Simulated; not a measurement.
# AgNMn3, a composed functional: a self-consistent calculation at fixed positions

Program: an electronic-structure code (development build), plane waves with its own PAW datasets. The cell is strained, with displaced atoms. It was generated, and needn't be a real material.

## Input

Lengths are in Å, energies in eV and positions fractional. Keys for the starting density, mixing and convergence are left out.

```yaml
crystal:
  lattice:
    - [4.143679, 0.002057, -0.000158]
    - [0.002057, 4.149696, -0.002733]
    - [-0.000158, -0.002733, 4.145833]
  atoms:
    - { symbol: Ag, position: [0.998865, 0.98757, 0.007064] }
    - { symbol: "N", position: [0.503574, 0.503059, 0.484357] }
    - { symbol: Mn, position: [0.994516, 0.506773, 0.496962], spin: 4.5 }
    - { symbol: Mn, position: [0.490037, 0.988028, 0.501295], spin: 4.5 }
    - { symbol: Mn, position: [0.504624, 0.512947, 0.005731], spin: 4.5 }
kpoints:
  mp_grid: { grid: [4, 4, 4], shift: [0, 0, 0] }
magnetization:
  spin_polarized: true
scf:
  occupations: { method: fermi_dirac, width: 0.0128 }
hamiltonian:
  pseudopotentials: { kind: paw }
  xc:
    exchange: pbe
    correlation: pbe
    exx: { coeff: 0.329, omega: 0.279 }
basis:
  ecutwfc: 420
```

## Result

- Free energy: -19673.9084 eV per cell, -3934.7817 eV per atom (its zero depends on the PAW datasets)
- Energy extrapolated to zero smearing: -19673.9084 eV per cell
- Valence electrons: 69
- k-points at the start of the run: 36
- Spin: collinear
- Total spin moment of the cell: about 3.7 μB

Electrons near each atom are the smooth valence density's integral over a sphere (radii in Å: Ag 1.40, N 1.02, Mn 1.40). The spheres may overlap, only waves up to 11 Å⁻¹ are summed, and the values aren't ionic charges. The spin moments are the program's own, from other spheres that don't overlap.

| Atom | Electrons | Spin moment, μB |
|---|---|---|
| Ag 1 | 18.23 | -0.06 |
| N 2 | 5.04 | -0.06 |
| Mn 3 | 14.32 | 3.78 |
| Mn 4 | 14.32 | -3.81 |
| Mn 5 | 14.34 | 3.72 |

Long-wave Fourier components of the smooth valence density, as its integral over the cell times exp(-iG·r), in electrons:

| h k l | d, Å | Re | Im |
|---|---|---|---|
| 0 1 0 | 4.150 | -1.01 | 3.69 |
| 0 0 1 | 4.146 | -0.97 | -1.65 |
| 1 0 0 | 4.144 | -0.95 | 0.21 |
| 0 1 -1 | 2.935 | 5.54 | 0.10 |
| 1 1 0 | 2.934 | 5.61 | -1.53 |
| 0 1 1 | 2.931 | 5.69 | 0.97 |
| 1 0 -1 | 2.931 | 5.56 | 0.71 |
| 1 -1 0 | 2.931 | 5.60 | -1.02 |
| 1 0 1 | 2.931 | 5.61 | 0.47 |
| 1 1 -1 | 2.396 | 33.9 | 2.12 |
| 1 -1 1 | 2.394 | 34.0 | -0.65 |
| 1 1 1 | 2.394 | 33.9 | 0.22 |
| 1 -1 -1 | 2.392 | 34.0 | 1.26 |
| 0 2 0 | 2.075 | 34.1 | 0.52 |

This state isn't known to be the ground state.
